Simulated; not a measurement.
# SiS, r2SCAN: a self-consistent calculation at fixed positions

Program: an electronic-structure code (development build), plane waves with its own PAW datasets. The cell is a crystal's, with a point defect. It was generated, and needn't be a real material.

## Input

Lengths are in Å, energies in eV and positions fractional. Keys for the starting density, mixing and convergence are left out.

```yaml
crystal:
  lattice:
    - [-0.015533, 2.808221, 2.609314]
    - [2.639817, 0.071715, 2.522066]
    - [2.623861, 2.705018, 0.08767]
  atoms:
    - { symbol: Si, position: [0.018536, 0.987668, 0.995737] }
    - { symbol: S, position: [0.493747, 0.490787, 0.510041] }
kpoints:
  mp_grid: { grid: [6, 6, 6], shift: [0.0, 0.0, 0.5] }
magnetization:
  spin_polarized: false
scf:
  occupations: { method: fermi_dirac }
  lower_state_search: "off"
hamiltonian:
  pseudopotentials: { kind: paw }
  xc: r2scan
basis:
  ecutwfc: 500
```

## Result

- Free energy: -1544.5574 eV per cell, -772.2787 eV per atom (its zero depends on the PAW datasets)
- Energy extrapolated to zero smearing: -1544.5527 eV per cell
- Valence electrons: 10
- k-points at the start of the run: 108
- Spin: not polarised

Electrons near each atom are the smooth valence density's integral over a sphere (radii in Å: Si 1.40, S 1.32). The spheres may overlap, only waves up to 11 Å⁻¹ are summed, and the values aren't ionic charges.

| Atom | Electrons |
|---|---|
| Si 1 | 2.97 |
| S 2 | 5.34 |

Long-wave Fourier components of the smooth valence density, as the integral over the cell of the density times exp(-iG·r), in electrons:

| h k l | d, Å | Re | Im |
|---|---|---|---|
| 1 0 0 | 3.107 | -1.68 | -0.22 |
| 1 1 1 | 3.085 | -1.66 | -0.10 |
| 0 1 0 | 2.972 | -1.60 | -0.08 |
| 0 0 1 | 2.949 | -1.60 | 0.18 |
| 1 0 1 | 2.716 | 2.86 | -0.10 |
| 0 1 1 | 2.639 | 2.65 | 0.04 |
| 1 1 0 | 2.518 | 2.30 | 0.18 |
| 2 1 1 | 1.911 | 0.57 | 0.07 |
| 1 -1 0 | 1.904 | 0.58 | 0.01 |
| 1 1 2 | 1.882 | 0.51 | -0.02 |
| 1 2 1 | 1.823 | 0.33 | 0.04 |
| 1 0 -1 | 1.821 | 0.32 | 0.07 |
| 0 1 -1 | 1.788 | 0.25 | 0.04 |
| 2 0 1 | 1.659 | -0.29 | 0.01 |

This state isn't known to be the ground state.
